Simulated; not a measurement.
# YNaS2, a composed functional: a self-consistent calculation at fixed positions

Program: an electronic-structure code (development build), plane waves with its own PAW datasets. The cell is strained, with displaced atoms. It was generated, and needn't be a real material.

## Input

Lengths are in Å, energies in eV and positions fractional. Keys for the starting density, mixing and convergence are left out.

```yaml
crystal:
  lattice:
    - [3.939282, -0.082025, -0.01521]
    - [-2.040676, 3.486068, 0.068741]
    - [-2.018752, 1.307406, 6.699766]
  atoms:
    - { symbol: "Y", position: [0.51579, 0.488922, 0.5005] }
    - { symbol: Na, position: [0.914271, 0.981606, 0.995376] }
    - { symbol: S, position: [0.305912, 0.784073, 0.727407] }
    - { symbol: S, position: [0.784182, 0.305947, 0.26199] }
kpoints:
  mp_grid: { grid: [5, 5, 3], shift: [0.0, 0.0, 0.5] }
magnetization:
  spin_polarized: false
scf:
  occupations: { method: fermi_dirac }
  lower_state_search: "off"
hamiltonian:
  pseudopotentials: { kind: paw }
  xc: { exchange: r2scan, correlation: pbe }
basis:
  ecutwfc: 500
```

## Result

- Free energy: -7168.2840 eV per cell, -1792.0710 eV per atom (its zero depends on the PAW datasets)
- Energy extrapolated to zero smearing: -7168.2840 eV per cell
- Valence electrons: 32
- k-points at the start of the run: 38
- Spin: not polarised

Electrons near each atom are the smooth valence density's integral over a sphere (radii in Å: Y 1.40, Na 1.40, S 1.32). The spheres may overlap, only waves up to 11 Å⁻¹ are summed, and the values aren't ionic charges.

| Atom | Electrons |
|---|---|
| Y 1 | 8.79 |
| Na 2 | 8.32 |
| S 3 | 5.48 |
| S 4 | 5.45 |

Long-wave Fourier components of the smooth valence density, as its integral over the cell times exp(-iG·r), in electrons:

| h k l | d, Å | Re | Im |
|---|---|---|---|
| 0 0 1 | 6.668 | -1.93 | 0.21 |
| 1 -1 -1 | 3.442 | 2.24 | 3.64 |
| 0 1 0 | 3.372 | 0.65 | 0.52 |
| 0 0 2 | 3.334 | 6.51 | -0.05 |
| 1 0 0 | 3.318 | -0.23 | 4.24 |
| 0 1 1 | 3.290 | 6.54 | 2.96 |
| 1 -1 0 | 3.263 | 5.69 | 1.86 |
| 1 0 -1 | 3.172 | 5.91 | 4.65 |
| 1 -1 -2 | 2.888 | 15.8 | 1.23 |
| 1 0 1 | 2.803 | 14.9 | 1.79 |
| 0 1 -1 | 2.789 | 15.7 | -0.59 |
| 0 1 2 | 2.656 | 2.93 | 0.51 |
| 1 -1 1 | 2.595 | 1.28 | 3.49 |
| 1 0 -2 | 2.558 | 2.31 | 2.88 |

This state isn't known to be the ground state.
